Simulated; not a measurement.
# DyO6ReBa2, r2SCAN: a self-consistent calculation at fixed positions

Program: an electronic-structure code (development build), plane waves with its own PAW datasets. The cell is strained, with displaced atoms. It was generated, and needn't be a real material.

## Input

Lengths are in Å, energies in eV and positions fractional. Keys for the starting density, mixing and convergence are left out.

```yaml
crystal:
  lattice:
    - [-0.069192, 4.1188, 4.224844]
    - [4.16946, -0.063586, 4.219238]
    - [4.329617, 4.273351, -0.223743]
  atoms:
    - { symbol: Dy, position: [0.498564, 0.49699, 0.510256] }
    - { symbol: O, position: [0.735389, 0.264473, 0.2703] }
    - { symbol: O, position: [0.243239, 0.74188, 0.250128] }
    - { symbol: O, position: [0.227382, 0.760393, 0.760318] }
    - { symbol: O, position: [0.742259, 0.253054, 0.762236] }
    - { symbol: O, position: [0.247743, 0.252199, 0.745329] }
    - { symbol: O, position: [0.738916, 0.74367, 0.266288] }
    - { symbol: Re, position: [0.009474, 0.998761, 0.97193] }
    - { symbol: Ba, position: [0.2629, 0.237508, 0.240617] }
    - { symbol: Ba, position: [0.745972, 0.739296, 0.776358] }
kpoints:
  mp_grid: { grid: [4, 4, 4], shift: [0.5, 0.0, 0.0] }
magnetization:
  spin_polarized: false
scf:
  occupations: { method: fermi_dirac }
  lower_state_search: standard
hamiltonian:
  pseudopotentials: { kind: paw }
  xc: r2scan
basis:
  ecutwfc: 500
```

## Result

- Free energy: -36844.4484 eV per cell, -3684.4448 eV per atom (its zero depends on the PAW datasets)
- Energy extrapolated to zero smearing: -36844.2757 eV per cell
- Valence electrons: 91
- k-points at the start of the run: 32
- Spin: not polarised

Electrons near each atom are the smooth valence density's integral over a sphere (radii in Å: Dy 1.40, O 0.95, Re 1.40, Ba 1.40). The spheres may overlap, only waves up to 11 Å⁻¹ are summed, and the values aren't ionic charges.

| Atom | Electrons |
|---|---|
| Dy 1 | 18.43 |
| O 2 | 5.66 |
| O 3 | 5.64 |
| O 4 | 5.73 |
| O 5 | 5.72 |
| O 6 | 5.67 |
| O 7 | 5.64 |
| Re 8 | 13.52 |
| Ba 9 | 7.33 |
| Ba 10 | 7.33 |

Long-wave Fourier components of the smooth valence density, as its integral over the cell times exp(-iG·r), in electrons:

| h k l | d, Å | Re | Im |
|---|---|---|---|
| 0 0 1 | 5.149 | -4.15 | 2.89 |
| 1 0 0 | 4.907 | -5.55 | -0.71 |
| 0 1 0 | 4.902 | -5.54 | -0.23 |
| 1 1 1 | 4.806 | -5.54 | 1.95 |
| 1 1 0 | 4.325 | 25.5 | -0.14 |
| 0 1 1 | 4.279 | 25.6 | 2.39 |
| 1 0 1 | 4.223 | 25.4 | 1.48 |
| 1 0 -1 | 3.125 | 19.2 | -2.77 |
| 0 1 -1 | 3.100 | 18.9 | -0.22 |
| 1 1 2 | 3.035 | 18.3 | 2.11 |
| 1 -1 0 | 2.977 | 18.3 | -3.10 |
| 1 2 1 | 2.965 | 18.0 | 2.54 |
| 2 1 1 | 2.949 | 17.9 | -0.69 |
| 1 1 -1 | 2.682 | -4.32 | -2.69 |

This state isn't known to be the ground state.
